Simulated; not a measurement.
# Ni2Eu4, r2SCAN: a self-consistent calculation at fixed positions

Program: an electronic-structure code (development build), plane waves with its own PAW datasets. The cell is a known structure type with other elements put in, then strained and with its atoms displaced. It was generated, and needn't be a real material.

## Input

Lengths are in Å, energies in eV and positions fractional. Keys for the starting density, mixing and convergence are left out.

```yaml
crystal:
  lattice:
    - [-0.163507, -0.035471, 5.914731]
    - [3.830054, -3.931646, 2.871378]
    - [3.988245, 3.92633, -3.090996]
  atoms:
    - { symbol: Ni, position: [0.21244, 0.030066, 0.988985] }
    - { symbol: Ni, position: [0.775092, 0.002234, 0.020362] }
    - { symbol: Eu, position: [0.681083, 0.510872, 0.810592] }
    - { symbol: Eu, position: [0.167019, 0.171801, 0.507818] }
    - { symbol: Eu, position: [0.310388, 0.504412, 0.187397] }
    - { symbol: Eu, position: [0.872222, 0.804234, 0.483891] }
kpoints:
  mp_grid: { grid: [4, 3, 3], shift: [0.5, 0.5, 0.0] }
magnetization:
  spin_polarized: false
scf:
  occupations: { method: fermi_dirac }
hamiltonian:
  pseudopotentials: { kind: paw }
  xc: r2scan
basis:
  ecutwfc: 500
```

## Result

- Free energy: -46780.2486 eV per cell, -7796.7081 eV per atom (its zero depends on the PAW datasets)
- Energy extrapolated to zero smearing: -46779.9356 eV per cell
- Valence electrons: 104
- k-points at the start of the run: 18
- Spin: not polarised

Electrons near each atom are the smooth valence density's integral over a sphere (radii in Å: Ni 1.38, Eu 1.40). The spheres may overlap, only waves up to 11 Å⁻¹ are summed, and the values aren't ionic charges.

| Atom | Electrons |
|---|---|
| Ni 1 | 17.25 |
| Ni 2 | 17.25 |
| Eu 3 | 14.70 |
| Eu 4 | 14.68 |
| Eu 5 | 14.70 |
| Eu 6 | 14.70 |

Long-wave Fourier components of the smooth valence density, as its integral over the cell times exp(-iG·r), in electrons:

| h k l | d, Å | Re | Im |
|---|---|---|---|
| 0 1 0 | 5.532 | 16.2 | -1.16 |
| 0 0 1 | 5.521 | 15.7 | -1.64 |
| 1 0 -1 | 4.843 | 4.47 | 3.20 |
| 1 1 -1 | 4.742 | -7.43 | -0.31 |
| 1 0 0 | 4.687 | 11.5 | -1.96 |
| 1 1 0 | 4.590 | 0.61 | 0.19 |
| 0 1 -1 | 3.911 | 10.5 | -2.25 |
| 0 1 1 | 3.905 | 13.2 | -4.39 |
| 1 0 -2 | 3.081 | 31.9 | -2.23 |
| 1 -1 -1 | 3.069 | -26.6 | 4.05 |
| 1 1 -2 | 3.056 | -27.2 | 1.32 |
| 1 -1 0 | 3.030 | 34.1 | -2.00 |
| 1 2 -1 | 2.993 | 30.9 | -0.74 |
| 1 0 1 | 2.962 | -21.2 | 0.47 |

This state isn't known to be the ground state.
